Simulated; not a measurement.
# Cd2O2Cl2H2, PBE: a self-consistent calculation at fixed positions

Program: an electronic-structure code (development build), plane waves with its own PAW datasets. The cell is strained, with displaced atoms. It was generated, and needn't be a real material.

## Input

Lengths are in Å, energies in eV and positions fractional. Keys for the starting density, mixing and convergence are left out.

```yaml
crystal:
  lattice:
    - [3.712223, 0.048462, 0.007767]
    - [-1.814143, 3.15048, 0.009351]
    - [0.021681, 0.042658, 10.193294]
  atoms:
    - { symbol: Cd, position: [0.347106, 0.70426, 0.006714] }
    - { symbol: Cd, position: [0.645333, 0.325597, 0.516637] }
    - { symbol: O, position: [0.011006, 0.983362, 0.085242] }
    - { symbol: O, position: [0.99717, 0.996727, 0.582814] }
    - { symbol: Cl, position: [0.343867, 0.643751, 0.354142] }
    - { symbol: Cl, position: [0.668539, 0.335719, 0.837426] }
    - { symbol: H, position: [0.989592, 0.987538, 0.169866] }
    - { symbol: H, position: [0.983278, 0.012007, 0.67397] }
kpoints:
  mp_grid: { grid: [6, 6, 2], shift: [0.5, 0.0, 0.0] }
magnetization:
  spin_polarized: false
scf:
  occupations: { method: fermi_dirac }
  lower_state_search: "off"
hamiltonian:
  pseudopotentials: { kind: paw }
  xc: pbe
basis:
  ecutwfc: 420
```

## Result

- Free energy: -19837.6873 eV per cell, -2479.7109 eV per atom (its zero depends on the PAW datasets)
- Energy extrapolated to zero smearing: -19837.6873 eV per cell
- Valence electrons: 68
- k-points at the start of the run: 36
- Spin: not polarised

Electrons near each atom are the smooth valence density's integral over a sphere (radii in Å: Cd 1.40, O 0.95, Cl 1.28, H 0.66). The spheres may overlap, only waves up to 11 Å⁻¹ are summed, and the values aren't ionic charges.

| Atom | Electrons |
|---|---|
| Cd 1 | 18.65 |
| Cd 2 | 18.70 |
| O 3 | 5.93 |
| O 4 | 5.87 |
| Cl 5 | 6.25 |
| Cl 6 | 6.23 |
| H 7 | 1.36 |
| H 8 | 1.15 |

Long-wave Fourier components of the smooth valence density, as its integral over the cell times exp(-iG·r), in electrons:

| h k l | d, Å | Re | Im |
|---|---|---|---|
| 0 0 1 | 10.193 | -0.54 | 1.50 |
| 0 0 2 | 5.096 | 34.2 | -5.40 |
| 0 0 3 | 3.398 | 0.07 | 1.34 |
| 1 0 0 | 3.241 | -10.2 | -0.39 |
| 0 1 0 | 3.174 | -4.24 | 1.27 |
| 1 -1 0 | 3.168 | -7.29 | -2.13 |
| 1 0 1 | 3.096 | -6.21 | -19.3 |
| 1 0 -1 | 3.082 | 7.72 | -18.3 |
| 0 1 1 | 3.037 | 9.61 | 21.7 |
| 1 -1 -1 | 3.026 | -9.60 | 19.3 |
| 1 -1 1 | 3.025 | 3.53 | 17.4 |
| 0 1 -1 | 3.023 | -4.20 | 22.3 |
| 1 0 2 | 2.745 | -8.83 | -10.2 |
| 1 0 -2 | 2.725 | -11.1 | 7.72 |

This state isn't known to be the ground state.
